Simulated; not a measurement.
# Al5Lu, a composed functional: a self-consistent calculation at fixed positions

Program: an electronic-structure code (development build), plane waves with its own PAW datasets. The cell is a known structure type with other elements put in, then strained and with its atoms displaced. It was generated, and needn't be a real material.

## Input

Lengths are in Å, energies in eV and positions fractional. Keys for the starting density, mixing and convergence are left out.

```yaml
crystal:
  lattice:
    - [-0.036041, 3.468243, 3.479573]
    - [3.549543, -0.006883, 3.450414]
    - [3.637294, 3.526834, -0.094633]
  atoms:
    - { symbol: Al, position: [0.5906, 0.657183, 0.648104] }
    - { symbol: Al, position: [0.143375, 0.630896, 0.564559] }
    - { symbol: Al, position: [0.644288, 0.600065, 0.13424] }
    - { symbol: Al, position: [0.574201, 0.185351, 0.610965] }
    - { symbol: Lu, position: [0.061505, 0.041569, 0.925024] }
    - { symbol: Al, position: [0.298407, 0.264207, 0.20608] }
kpoints:
  mp_grid: { grid: [5, 5, 4], shift: [0.0, 0.0, 0.0] }
magnetization:
  spin_polarized: false
scf:
  occupations: { method: fermi_dirac }
  lower_state_search: "off"
hamiltonian:
  pseudopotentials: { kind: paw }
  xc: { exchange: r2scan, correlation: pbe }
basis:
  ecutwfc: 500
```

## Result

- Free energy: -17441.0463 eV per cell, -2906.8410 eV per atom (its zero depends on the PAW datasets)
- Energy extrapolated to zero smearing: -17440.9876 eV per cell
- Valence electrons: 40
- k-points at the start of the run: 51
- Spin: not polarised

Electrons near each atom are the smooth valence density's integral over a sphere (radii in Å: Al 1.40, Lu 1.40). The spheres may overlap, only waves up to 11 Å⁻¹ are summed, and the values aren't ionic charges.

| Atom | Electrons |
|---|---|
| Al 1 | 2.76 |
| Al 2 | 2.79 |
| Al 3 | 2.67 |
| Al 4 | 2.93 |
| Lu 5 | 23.34 |
| Al 6 | 2.17 |

Long-wave Fourier components of the smooth valence density, as its integral over the cell times exp(-iG·r), in electrons:

| h k l | d, Å | Re | Im |
|---|---|---|---|
| 0 0 1 | 4.181 | 16.2 | 9.47 |
| 1 0 0 | 4.089 | 15.8 | -7.55 |
| 0 1 0 | 4.047 | 17.0 | -4.86 |
| 1 1 1 | 4.035 | 18.4 | -4.50 |
| 0 1 1 | 3.610 | 17.9 | 3.86 |
| 1 1 0 | 3.510 | 14.4 | -11.0 |
| 1 0 1 | 3.500 | 18.3 | 1.64 |
| 1 0 -1 | 2.561 | 10.2 | -11.5 |
| 1 1 2 | 2.531 | 14.9 | 4.74 |
| 0 1 -1 | 2.502 | 11.5 | -10.2 |
| 1 -1 0 | 2.495 | 15.1 | -1.99 |
| 1 2 1 | 2.474 | 13.8 | -6.21 |
| 2 1 1 | 2.456 | 12.7 | -7.96 |
| 0 1 2 | 2.199 | 10.6 | 8.44 |

This state isn't known to be the ground state.
